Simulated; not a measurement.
# LaAg2, a composed functional: a self-consistent calculation at fixed positions

Program: an electronic-structure code (development build), plane waves with its own PAW datasets. The cell is a known structure type with other elements put in, then strained and with its atoms displaced. It was generated, and needn't be a real material.

## Input

Lengths are in Å, energies in eV and positions fractional. Keys for the starting density, mixing and convergence are left out.

```yaml
crystal:
  lattice:
    - [2.312636, 4.003365, -0.00107]
    - [-2.309423, 4.00151, 0.002326]
    - [-0.002493, 0.000532, 3.396206]
  atoms:
    - { symbol: La, position: [0.129641, 0.930347, 0.03617] }
    - { symbol: Ag, position: [0.272707, 0.399305, 0.498817] }
    - { symbol: Ag, position: [0.712202, 0.608043, 0.553613] }
kpoints:
  mp_grid: { grid: [3, 3, 3], shift: [0, 0, 0] }
magnetization:
  spin_polarized: false
scf:
  occupations: { method: fermi_dirac }
hamiltonian:
  pseudopotentials: { kind: paw }
  xc:
    exchange: pbe
    correlation: pbe
    exx: { coeff: 0.183, omega: 0.303 }
basis:
  ecutwfc: 420
```

## Result

The hybrid ran on the mesh above. Its free energy and density were then corrected to a 5×5×5 mesh, by adding the change that a PBE run showed between the two meshes.

- Free energy: -21437.7584 eV per cell, -7145.9195 eV per atom (its zero depends on the PAW datasets)
- Valence electrons: 49
- k-points at the start of the run: 14
- Spin: not polarised

Electrons near each atom are the smooth valence density's integral over a sphere (radii in Å: La 1.40, Ag 1.40). The spheres may overlap, only waves up to 11 Å⁻¹ are summed, and the values aren't ionic charges.

| Atom | Electrons |
|---|---|
| La 1 | 8.40 |
| Ag 2 | 18.54 |
| Ag 3 | 18.49 |

Long-wave Fourier components of the smooth valence density, as its integral over the cell times exp(-iG·r), in electrons:

| h k l | d, Å | Re | Im |
|---|---|---|---|
| 1 0 0 | 4.004 | -1.56 | -4.61 |
| 1 1 0 | 4.002 | -7.85 | -2.53 |
| 0 1 0 | 4.001 | -18.3 | 3.10 |
| 0 0 1 | 3.396 | -22.0 | 3.35 |
| 1 0 -1 | 2.591 | 10.2 | 0.05 |
| 0 1 1 | 2.591 | 17.7 | -2.23 |
| 1 1 1 | 2.590 | 15.6 | -3.52 |
| 1 1 -1 | 2.589 | 9.26 | 0.79 |
| 1 0 1 | 2.589 | 1.90 | -2.59 |
| 0 1 -1 | 2.587 | 21.9 | 4.57 |
| 2 1 0 | 2.312 | 19.9 | -0.73 |
| 1 -1 0 | 2.311 | 15.5 | -1.07 |
| 1 2 0 | 2.310 | 20.1 | 0.15 |
| 2 0 0 | 2.002 | -15.5 | -2.95 |

This state isn't known to be the ground state.
